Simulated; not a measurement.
# EuO6C3H3, PBE: a self-consistent calculation at fixed positions

Program: an electronic-structure code (development build), plane waves with its own PAW datasets. The cell is a known structure type with other elements put in, then strained and with its atoms displaced. It was generated, and needn't be a real material.

## Input

Lengths are in Å, energies in eV and positions fractional. Keys for the starting density, mixing and convergence are left out.

```yaml
crystal:
  lattice:
    - [5.259144, 2.95701, 1.401941]
    - [-5.207744, 2.954212, 1.205725]
    - [0.023277, -5.923281, 1.331252]
  atoms:
    - { symbol: Eu, position: [0.052559, 0.064908, 0.063956] }
    - { symbol: O, position: [0.190358, 0.181358, 0.787223] }
    - { symbol: O, position: [0.792002, 0.178873, 0.181012] }
    - { symbol: O, position: [0.164632, 0.766369, 0.165729] }
    - { symbol: O, position: [0.46024, 0.465676, 0.709377] }
    - { symbol: O, position: [0.738958, 0.488073, 0.499858] }
    - { symbol: O, position: [0.486101, 0.730833, 0.478084] }
    - { symbol: C, position: [0.455636, 0.454148, 0.906253] }
    - { symbol: C, position: [0.933496, 0.466815, 0.461086] }
    - { symbol: C, position: [0.466927, 0.925001, 0.46051] }
    - { symbol: H, position: [0.696942, 0.69436, 0.208034] }
    - { symbol: H, position: [0.210267, 0.699348, 0.685058] }
    - { symbol: H, position: [0.702076, 0.216985, 0.705676] }
kpoints:
  mp_grid: { grid: [5, 5, 5], shift: [0.5, 0.5, 0.0] }
magnetization:
  spin_polarized: false
scf:
  occupations: { method: fermi_dirac }
  lower_state_search: "off"
hamiltonian:
  pseudopotentials: { kind: paw }
  xc: pbe
basis:
  ecutwfc: 420
```

## Result

- Free energy: -12966.8925 eV per cell, -997.4533 eV per atom (its zero depends on the PAW datasets)
- Energy extrapolated to zero smearing: -12966.5296 eV per cell
- Valence electrons: 68
- k-points at the start of the run: 63
- Spin: not polarised

Electrons near each atom are the smooth valence density's integral over a sphere (radii in Å: Eu 1.40, O 0.95, C 1.06, H 0.66). The spheres may overlap, only waves up to 11 Å⁻¹ are summed, and the values aren't ionic charges.

| Atom | Electrons |
|---|---|
| Eu 1 | 14.71 |
| O 2 | 6.01 |
| O 3 | 5.99 |
| O 4 | 5.85 |
| O 5 | 6.04 |
| O 6 | 5.83 |
| O 7 | 5.95 |
| C 8 | 5.80 |
| C 9 | 5.31 |
| C 10 | 5.26 |
| H 11 | 0.88 |
| H 12 | 0.98 |
| H 13 | 0.93 |

Long-wave Fourier components of the smooth valence density, as its integral over the cell times exp(-iG·r), in electrons:

| h k l | d, Å | Re | Im |
|---|---|---|---|
| 1 -1 0 | 5.231 | 12.2 | 1.27 |
| 1 0 -1 | 5.153 | 12.3 | 1.45 |
| 0 1 -1 | 5.150 | 12.0 | 0.29 |
| 1 0 0 | 3.647 | 3.25 | -3.92 |
| 0 0 1 | 3.607 | 1.77 | -3.29 |
| 0 1 0 | 3.561 | 1.57 | -4.27 |
| 1 -1 1 | 3.018 | 13.2 | 11.6 |
| 2 -1 -1 | 3.005 | -4.23 | 2.35 |
| 1 -2 1 | 3.003 | -3.27 | 0.32 |
| 1 1 -2 | 2.960 | -3.44 | 0.21 |
| 1 1 -1 | 2.937 | 13.0 | 11.7 |
| 1 -1 -1 | 2.923 | 10.1 | -10.6 |
| 2 -1 0 | 2.630 | 1.15 | -12.6 |
| 2 -2 0 | 2.615 | 16.8 | 1.11 |

This state isn't known to be the ground state.
